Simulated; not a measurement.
# YBaOs2O5, r2SCAN: a self-consistent calculation at fixed positions

Program: an electronic-structure code (development build), plane waves with its own PAW datasets. The cell is a known structure type with other elements put in, then strained and with its atoms displaced. It was generated, and needn't be a real material.

## Input

Lengths are in Å, energies in eV and positions fractional. Keys for the starting density, mixing and convergence are left out.

```yaml
crystal:
  lattice:
    - [3.912455, 0.004662, -0.052845]
    - [0.004638, 3.951676, -0.00633]
    - [-0.10164, -0.012236, 7.510872]
  atoms:
    - { symbol: "Y", position: [0.002453, 0.972923, 0.497295] }
    - { symbol: Ba, position: [0.99255, 0.98908, 0.034102] }
    - { symbol: Os, position: [0.525234, 0.517122, 0.25016] }
    - { symbol: Os, position: [0.556192, 0.445861, 0.742628] }
    - { symbol: O, position: [0.463162, 0.504363, 0.963265] }
    - { symbol: O, position: [0.486202, 0.926493, 0.290522] }
    - { symbol: O, position: [0.476415, 0.995645, 0.667175] }
    - { symbol: O, position: [0.001472, 0.496073, 0.326664] }
    - { symbol: O, position: [0.026412, 0.513093, 0.689805] }
kpoints:
  mp_grid: { grid: [5, 5, 3], shift: [0.5, 0.5, 0.5] }
magnetization:
  spin_polarized: false
scf:
  occupations: { method: fermi_dirac }
  lower_state_search: "off"
hamiltonian:
  pseudopotentials: { kind: paw }
  xc: r2scan
basis:
  ecutwfc: 500
```

## Result

- Free energy: -35460.7258 eV per cell, -3940.0806 eV per atom (its zero depends on the PAW datasets)
- Energy extrapolated to zero smearing: -35460.6367 eV per cell
- Valence electrons: 83
- k-points at the start of the run: 38
- Spin: not polarised

Electrons near each atom are the smooth valence density's integral over a sphere (radii in Å: Y 1.40, Ba 1.40, Os 1.40, O 0.95). The spheres may overlap, only waves up to 11 Å⁻¹ are summed, and the values aren't ionic charges.

| Atom | Electrons |
|---|---|
| Y 1 | 8.95 |
| Ba 2 | 7.50 |
| Os 3 | 15.98 |
| Os 4 | 15.91 |
| O 5 | 5.91 |
| O 6 | 6.04 |
| O 7 | 5.81 |
| O 8 | 5.83 |
| O 9 | 5.81 |

Long-wave Fourier components of the smooth valence density, as its integral over the cell times exp(-iG·r), in electrons:

| h k l | d, Å | Re | Im |
|---|---|---|---|
| 0 0 1 | 7.509 | -5.68 | -0.96 |
| 0 1 0 | 3.952 | -15.8 | 1.76 |
| 1 0 0 | 3.911 | -14.7 | 2.56 |
| 0 0 2 | 3.754 | -19.7 | -1.83 |
| 1 0 -1 | 3.508 | -5.63 | 0.77 |
| 0 1 -1 | 3.502 | -11.6 | 0.47 |
| 0 1 1 | 3.492 | 0.66 | -2.85 |
| 1 0 1 | 3.431 | -6.99 | -0.93 |
| 1 1 0 | 2.783 | 12.1 | -2.37 |
| 1 -1 0 | 2.777 | 9.79 | -4.12 |
| 1 0 -2 | 2.746 | 19.9 | -3.85 |
| 0 1 -2 | 2.726 | 19.8 | 5.63 |
| 0 1 2 | 2.717 | 18.6 | -3.48 |
| 1 0 2 | 2.673 | 18.9 | -3.64 |

This state isn't known to be the ground state.
